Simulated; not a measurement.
# KBGd3, PBE: a self-consistent calculation at fixed positions

Program: an electronic-structure code (development build), plane waves with its own PAW datasets. The cell is a known structure type with other elements put in, at an estimated volume. It was generated, and needn't be a real material.

## Input

Lengths are in Å, energies in eV and positions fractional. Keys for the starting density, mixing and convergence are left out.

```yaml
crystal:
  lattice:
    - [4.981663, 0.0, 0.0]
    - [0.0, 4.981663, 0.0]
    - [0.0, 0.0, 4.981663]
  atoms:
    - { symbol: K, position: [0.0, 0.0, 0.0] }
    - { symbol: B, position: [0.5, 0.5, 0.5] }
    - { symbol: Gd, position: [0.0, 0.5, 0.5] }
    - { symbol: Gd, position: [0.5, 0.0, 0.5] }
    - { symbol: Gd, position: [0.5, 0.5, 0.0] }
kpoints:
  mp_grid: { grid: [4, 4, 4], shift: [0.0, 0.0, 0.0] }
magnetization:
  spin_polarized: false
scf:
  occupations: { method: tetrahedron }
  lower_state_search: "off"
hamiltonian:
  pseudopotentials: { kind: paw }
  xc: pbe
basis:
  ecutwfc: 420
```

## Result

- Free energy: -29665.6177 eV per cell, -5933.1235 eV per atom (its zero depends on the PAW datasets)
- Valence electrons: 66
- k-points at the start of the run: 10
- Spin: not polarised

Electrons near each atom are the smooth valence density's integral over a sphere (radii in Å: K 1.40, B 1.15, Gd 1.40). The spheres may overlap, only waves up to 11 Å⁻¹ are summed, and the values aren't ionic charges.

| Atom | Electrons |
|---|---|
| K 1 | 7.98 |
| B 2 | 2.83 |
| Gd 3 | 16.01 |
| Gd 4 | 16.01 |
| Gd 5 | 16.01 |

Long-wave Fourier components of the smooth valence density, as its integral over the cell times exp(-iG·r), in electrons:

| h k l | d, Å | Re | Im |
|---|---|---|---|
| 0 0 1 | 4.982 | -9.89 | 0.00 |
| 0 1 0 | 4.982 | -9.89 | 0.00 |
| 1 0 0 | 4.982 | -9.89 | 0.00 |
| 0 1 1 | 3.523 | -4.31 | 0.00 |
| 0 1 -1 | 3.523 | -4.31 | 0.00 |
| 1 0 1 | 3.523 | -4.31 | 0.00 |
| 1 0 -1 | 3.523 | -4.31 | 0.00 |
| 1 1 0 | 3.523 | -4.31 | 0.00 |
| 1 -1 0 | 3.523 | -4.31 | 0.00 |
| 1 1 1 | 2.876 | 33.9 | 0.00 |
| 1 1 -1 | 2.876 | 33.9 | 0.00 |
| 1 -1 1 | 2.876 | 33.9 | 0.00 |
| 1 -1 -1 | 2.876 | 33.9 | 0.00 |
| 0 0 2 | 2.491 | 31.6 | 0.00 |

A later search on this cell and these settings reached a state 48 meV per atom lower, so the state above isn't the ground state.
